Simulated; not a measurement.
# H16Cl15, a composed functional: a self-consistent calculation at fixed positions

Program: an electronic-structure code (development build), plane waves with its own PAW datasets. The cell is a crystal's, with a point defect. It was generated, and needn't be a real material.

## Input

Lengths are in Å, energies in eV and positions fractional. Keys for the starting density, mixing and convergence are left out.

```yaml
crystal:
  lattice:
    - [2.963428, -2.659496, 5.509988]
    - [0.039283, -8.132478, -2.851631]
    - [11.283665, 2.549553, -2.524941]
  atoms:
    - { symbol: H, position: [0.039931, 0.958387, 0.963811] }
    - { symbol: H, position: [0.002075, 0.744307, 0.248467] }
    - { symbol: H, position: [0.999268, 0.529024, 0.529639] }
    - { symbol: H, position: [0.02334, 0.264012, 0.749112] }
    - { symbol: H, position: [0.454758, 0.401631, 0.66994] }
    - { symbol: H, position: [0.576801, 0.145841, 0.886962] }
    - { symbol: H, position: [0.490958, 0.905721, 0.1085] }
    - { symbol: H, position: [0.476399, 0.610752, 0.351974] }
    - { symbol: H, position: [0.716148, 0.208547, 0.321786] }
    - { symbol: H, position: [0.749135, 0.933681, 0.562375] }
    - { symbol: H, position: [0.744994, 0.663643, 0.769422] }
    - { symbol: H, position: [0.724444, 0.489798, 0.056625] }
    - { symbol: H, position: [0.238945, 0.560243, 0.931157] }
    - { symbol: H, position: [0.30926, 0.287979, 0.189781] }
    - { symbol: H, position: [0.231036, 0.049887, 0.439842] }
    - { symbol: H, position: [0.266406, 0.826273, 0.681154] }
    - { symbol: Cl, position: [0.359677, 0.596075, 0.160798] }
    - { symbol: Cl, position: [0.391664, 0.309321, 0.404305] }
    - { symbol: Cl, position: [0.380875, 0.112253, 0.657599] }
    - { symbol: Cl, position: [0.390796, 0.858104, 0.87504] }
    - { symbol: Cl, position: [0.897541, 0.97335, 0.762384] }
    - { symbol: Cl, position: [0.839491, 0.494591, 0.273849] }
    - { symbol: Cl, position: [0.876967, 0.248299, 0.534927] }
    - { symbol: Cl, position: [0.136345, 0.767748, 0.462821] }
    - { symbol: Cl, position: [0.098996, 0.552193, 0.71354] }
    - { symbol: Cl, position: [0.190299, 0.215139, 0.929406] }
    - { symbol: Cl, position: [0.112213, 0.997994, 0.226961] }
    - { symbol: Cl, position: [0.651598, 0.177089, 0.080868] }
    - { symbol: Cl, position: [0.653264, 0.942833, 0.34459] }
    - { symbol: Cl, position: [0.625947, 0.685896, 0.61535] }
    - { symbol: Cl, position: [0.615922, 0.386073, 0.815054] }
kpoints:
  mp_grid: { grid: [3, 2, 2], shift: [0.5, 0.5, 0.0] }
magnetization:
  spin_polarized: false
scf:
  occupations: { method: fermi_dirac }
  lower_state_search: "off"
hamiltonian:
  pseudopotentials: { kind: paw }
  xc: { exchange: r2scan, correlation: pbesol }
total_charge: -1
basis:
  ecutwfc: 500
```

## Result

- Free energy: -16516.8385 eV per cell, -532.8012 eV per atom (its zero depends on the PAW datasets)
- Energy extrapolated to zero smearing: -16516.6783 eV per cell
- Valence electrons: 122
- k-points at the start of the run: 6
- Spin: not polarised

Electrons near each atom are the smooth valence density's integral over a sphere (radii in Å: H 0.66, Cl 1.28). The spheres may overlap, only waves up to 11 Å⁻¹ are summed, and the values aren't ionic charges.

| Atom | Electrons |
|---|---|
| H 1 | 0.32 |
| H 2 | 0.30 |
| H 3 | 0.31 |
| H 4 | 0.29 |
| H 5 | 0.31 |
| H 6 | 0.29 |
| H 7 | 0.33 |
| H 8 | 0.30 |
| H 9 | 0.30 |
| H 10 | 0.29 |
| H 11 | 0.32 |
| H 12 | 0.35 |
| H 13 | 0.36 |
| H 14 | 0.30 |
| H 15 | 0.28 |
| H 16 | 0.29 |
| Cl 17 | 5.97 |
| Cl 18 | 5.98 |
| Cl 19 | 6.01 |
| Cl 20 | 5.99 |
| Cl 21 | 6.01 |
| Cl 22 | 5.99 |
| Cl 23 | 6.01 |
| Cl 24 | 6.00 |
| Cl 25 | 6.00 |
| Cl 26 | 5.99 |
| Cl 27 | 5.98 |
| Cl 28 | 5.96 |
| Cl 29 | 6.01 |
| Cl 30 | 5.98 |
| Cl 31 | 5.98 |

Long-wave Fourier components of the smooth valence density, as its integral over the cell times exp(-iG·r), in electrons:

| h k l | d, Å | Re | Im |
|---|---|---|---|
| 0 0 1 | 11.564 | -9.15 | 5.95 |
| 0 1 0 | 8.479 | 5.02 | -6.34 |
| 0 1 -1 | 7.375 | 1.39 | -6.46 |
| 1 0 0 | 6.659 | -5.77 | -3.34 |
| 0 1 1 | 6.403 | 3.28 | -4.60 |
| 1 0 1 | 6.261 | -4.49 | -4.88 |
| 0 0 2 | 5.782 | -13.7 | 2.53 |
| 1 1 0 | 5.590 | 6.04 | 0.61 |
| 1 0 -1 | 5.380 | -7.05 | -4.82 |
| 0 1 -2 | 5.142 | 0.55 | -12.7 |
| 1 1 1 | 5.132 | 9.11 | -8.42 |
| 1 -1 1 | 4.946 | -0.39 | 3.48 |
| 1 -1 0 | 4.943 | -3.15 | -4.55 |
| 1 1 -1 | 4.939 | 2.49 | 1.46 |

This state isn't known to be the ground state.
